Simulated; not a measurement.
# Ni4Mg2, r2SCAN +U: a self-consistent calculation at fixed positions

Program: an electronic-structure code (development build), plane waves with its own PAW datasets. The cell is a known structure type with other elements put in, at an estimated volume. It was generated, and needn't be a real material.

## Input

Lengths are in Å, energies in eV and positions fractional. Keys for the starting density, mixing and convergence are left out.

```yaml
crystal:
  lattice:
    - [0.0, 3.363036, 3.363036]
    - [3.363036, 0.0, 3.363036]
    - [3.363036, 3.363036, 0.0]
  atoms:
    - { symbol: Ni, position: [0.625, 0.625, 0.625] }
    - { symbol: Ni, position: [0.125, 0.625, 0.625] }
    - { symbol: Ni, position: [0.625, 0.625, 0.125] }
    - { symbol: Ni, position: [0.625, 0.125, 0.625] }
    - { symbol: Mg, position: [0.0, 0.0, 0.0] }
    - { symbol: Mg, position: [0.25, 0.25, 0.25] }
kpoints:
  mp_grid: { grid: [5, 5, 5], shift: [0.0, 0.0, 0.0] }
magnetization:
  spin_polarized: false
scf:
  occupations: { method: fermi_dirac }
  lower_state_search: "off"
hamiltonian:
  pseudopotentials: { kind: paw }
  xc: r2scan
  hubbard:
    projectors: all-electron-ortho-atomic
    sites: [{ species: Ni, l: d, u_eff: 6.55 }]
basis:
  ecutwfc: 500
```

## Result

- Free energy: -27224.1952 eV per cell, -4537.3659 eV per atom (its zero depends on the PAW datasets)
- Energy extrapolated to zero smearing: -27224.1326 eV per cell
- Valence electrons: 92
- k-points at the start of the run: 10
- Spin: not polarised

Electrons near each atom are the smooth valence density's integral over a sphere (radii in Å: Ni 1.38, Mg 1.40). The spheres may overlap, only waves up to 11 Å⁻¹ are summed, and the values aren't ionic charges.

| Atom | Electrons |
|---|---|
| Ni 1 | 17.90 |
| Ni 2 | 17.90 |
| Ni 3 | 17.90 |
| Ni 4 | 17.90 |
| Mg 5 | 9.03 |
| Mg 6 | 9.03 |

Eigenvalues of the Hubbard occupation matrices (for one spin):

- Ni 1 3d: 0.89 0.92 0.92 0.94 0.94
- Ni 2 3d: 0.89 0.92 0.92 0.94 0.94
- Ni 3 3d: 0.89 0.92 0.92 0.94 0.94
- Ni 4 3d: 0.89 0.92 0.92 0.94 0.94

Long-wave Fourier components of the smooth valence density, as the integral over the cell of the density times exp(-iG·r), in electrons:

| h k l | d, Å | Re | Im |
|---|---|---|---|
| 0 0 1 | 3.883 | -13.7 | 13.7 |
| 0 1 0 | 3.883 | -13.7 | 13.7 |
| 1 0 0 | 3.883 | -13.7 | 13.7 |
| 1 1 1 | 3.883 | -13.7 | -13.7 |
| 1 -1 0 | 2.378 | 12.6 | 0.00 |
| 0 1 -1 | 2.378 | 12.6 | 0.00 |
| 1 0 -1 | 2.378 | 12.6 | 0.00 |
| 1 1 2 | 2.378 | 12.6 | 0.00 |
| 1 2 1 | 2.378 | 12.6 | 0.00 |
| 2 1 1 | 2.378 | 12.6 | 0.00 |
| 1 -1 1 | 2.028 | 20.9 | -20.9 |
| 1 -1 -1 | 2.028 | 20.9 | 20.9 |
| 2 2 1 | 2.028 | 20.9 | -20.9 |
| 0 1 2 | 2.028 | 20.9 | 20.9 |

This state isn't known to be the ground state. Spin polarisation was switched off, and a magnetic state may lie much lower.
